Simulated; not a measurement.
# O4Zr2, r2SCAN: a self-consistent calculation at fixed positions

Program: an electronic-structure code (development build), plane waves with its own PAW datasets. The cell matches entry 1525705 of the Crystallography Open Database, at 1.000 times its volume per atom.

## Input

Lengths are in Å, energies in eV and positions fractional. Keys for the starting density, mixing and convergence are left out.

```yaml
crystal:
  lattice:
    - [3.5781, 0.0, 0.0]
    - [0.0, 3.5781, 0.0]
    - [0.0, 0.0, 5.1623]
  atoms:
    - { symbol: O, position: [0.0, 0.5, 0.0484] }
    - { symbol: O, position: [0.0, 0.5, 0.5484] }
    - { symbol: O, position: [0.5, 0.0, 0.4516] }
    - { symbol: O, position: [0.5, 0.0, 0.9516] }
    - { symbol: Zr, position: [0.0, 0.0, 0.0] }
    - { symbol: Zr, position: [0.5, 0.5, 0.5] }
kpoints:
  mp_grid: { grid: [5, 5, 4], shift: [0.5, 0.5, 0.5] }
magnetization:
  spin_polarized: false
scf:
  occupations: { method: methfessel_paxton, width: 0.1355 }
  lower_state_search: "off"
hamiltonian:
  pseudopotentials: { kind: paw }
  xc: r2scan
total_charge: 1
basis:
  ecutwfc: 500
```

## Result

- Free energy: -10677.0296 eV per cell, -1779.5049 eV per atom (its zero depends on the PAW datasets)
- Energy extrapolated to zero smearing: -10677.0271 eV per cell
- Valence electrons: 47
- k-points at the start of the run: 12
- Spin: not polarised

Electrons near each atom are the smooth valence density's integral over a sphere (radii in Å: O 0.95, Zr 1.40). The spheres may overlap, only waves up to 11 Å⁻¹ are summed, and the values aren't ionic charges.

| Atom | Electrons |
|---|---|
| O 1 | 5.96 |
| O 2 | 5.96 |
| O 3 | 5.96 |
| O 4 | 5.96 |
| Zr 5 | 11.78 |
| Zr 6 | 11.78 |

Long-wave Fourier components of the smooth valence density, as its integral over the cell times exp(-iG·r), in electrons:

| h k l | d, Å | Re | Im |
|---|---|---|---|
| 0 1 1 | 2.941 | 11.5 | 0.00 |
| 0 1 -1 | 2.941 | 11.5 | 0.00 |
| 1 0 1 | 2.941 | 11.5 | 0.00 |
| 1 0 -1 | 2.941 | 11.5 | 0.00 |
| 0 0 2 | 2.581 | 23.7 | 0.00 |
| 1 1 0 | 2.530 | -6.61 | 0.00 |
| 1 -1 0 | 2.530 | -6.61 | 0.00 |
| 0 1 2 | 2.093 | 0.00 | 7.49 |
| 0 1 -2 | 2.093 | 0.00 | -7.49 |
| 1 0 2 | 2.093 | 0.00 | -7.49 |
| 1 0 -2 | 2.093 | 0.00 | 7.49 |
| 1 1 2 | 1.807 | -3.44 | 0.00 |
| 1 1 -2 | 1.807 | -3.44 | 0.00 |
| 1 -1 2 | 1.807 | -3.44 | 0.00 |

This state isn't known to be the ground state.
